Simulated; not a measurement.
# Fe2As2Mn2, a composed functional +U: a self-consistent calculation at fixed positions

Program: an electronic-structure code (development build), plane waves with its own PAW datasets. The cell matches entry 1526827 of the Crystallography Open Database, at 0.992 times its volume per atom.

## Input

Lengths are in Å, energies in eV and positions fractional. Keys for the starting density, mixing and convergence are left out.

```yaml
crystal:
  lattice:
    - [3.733077, 0.0, 0.0]
    - [0.0, 3.733077, 0.0]
    - [0.0, 0.0, 5.978967]
  atoms:
    - { symbol: Fe, position: [0.0, 0.0, 0.0] }
    - { symbol: Fe, position: [0.5, 0.5, 0.0] }
    - { symbol: As, position: [0.0, 0.5, 0.746] }
    - { symbol: As, position: [0.5, 0.0, 0.254] }
    - { symbol: Mn, position: [0.0, 0.5, 0.3293] }
    - { symbol: Mn, position: [0.5, 0.0, 0.6707] }
kpoints:
  mp_grid: { grid: [5, 5, 3], shift: [0.5, 0.5, 0.5] }
magnetization:
  spin_polarized: false
scf:
  occupations: { method: gaussian, width: 0.1998 }
  lower_state_search: "off"
hamiltonian:
  pseudopotentials: { kind: paw }
  xc: { exchange: { slater: 0.68, b88: 0.32 }, correlation: lda }
  hubbard:
    projectors: all-electron-ortho-atomic
    sites:
      - { species: Fe, l: d, u_eff: 2.7 }
      - { species: Mn, l: d, u_eff: 2.8 }
basis:
  ecutwfc: 420
```

## Result

- Free energy: -26259.3419 eV per cell, -4376.5570 eV per atom (its zero depends on the PAW datasets)
- Energy extrapolated to zero smearing: -26259.2620 eV per cell
- Valence electrons: 92
- k-points at the start of the run: 12
- Spin: not polarised

Electrons near each atom are the smooth valence density's integral over a sphere (radii in Å: Fe 1.40, As 1.40, Mn 1.40). The spheres may overlap, only waves up to 11 Å⁻¹ are summed, and the values aren't ionic charges.

| Atom | Electrons |
|---|---|
| Fe 1 | 16.17 |
| Fe 2 | 16.17 |
| As 3 | 14.47 |
| As 4 | 14.47 |
| Mn 5 | 14.42 |
| Mn 6 | 14.42 |

Eigenvalues of the Hubbard occupation matrices (for one spin):

- Fe 1 3d: 0.61 0.62 0.62 0.83 0.86
- Fe 2 3d: 0.61 0.62 0.62 0.83 0.86
- Mn 5 3d: 0.38 0.50 0.50 0.76 0.88
- Mn 6 3d: 0.38 0.50 0.50 0.76 0.88

Long-wave Fourier components of the smooth valence density, as its integral over the cell times exp(-iG·r), in electrons:

| h k l | d, Å | Re | Im |
|---|---|---|---|
| 0 0 1 | 5.979 | 15.6 | 0.00 |
| 0 1 1 | 3.167 | 0.00 | -1.84 |
| 0 1 -1 | 3.167 | 0.00 | 1.84 |
| 1 0 1 | 3.167 | 0.00 | 1.84 |
| 1 0 -1 | 3.167 | 0.00 | -1.84 |
| 0 0 2 | 2.990 | -8.33 | 0.00 |
| 1 1 0 | 2.640 | -16.2 | 0.00 |
| 1 -1 0 | 2.640 | -16.2 | 0.00 |
| 1 1 1 | 2.415 | 28.8 | 0.00 |
| 1 1 -1 | 2.415 | 28.8 | 0.00 |
| 1 -1 1 | 2.415 | 28.8 | 0.00 |
| 1 -1 -1 | 2.415 | 28.8 | 0.00 |
| 0 1 2 | 2.333 | 0.00 | -13.7 |
| 0 1 -2 | 2.333 | 0.00 | 13.7 |

This state isn't known to be the ground state.
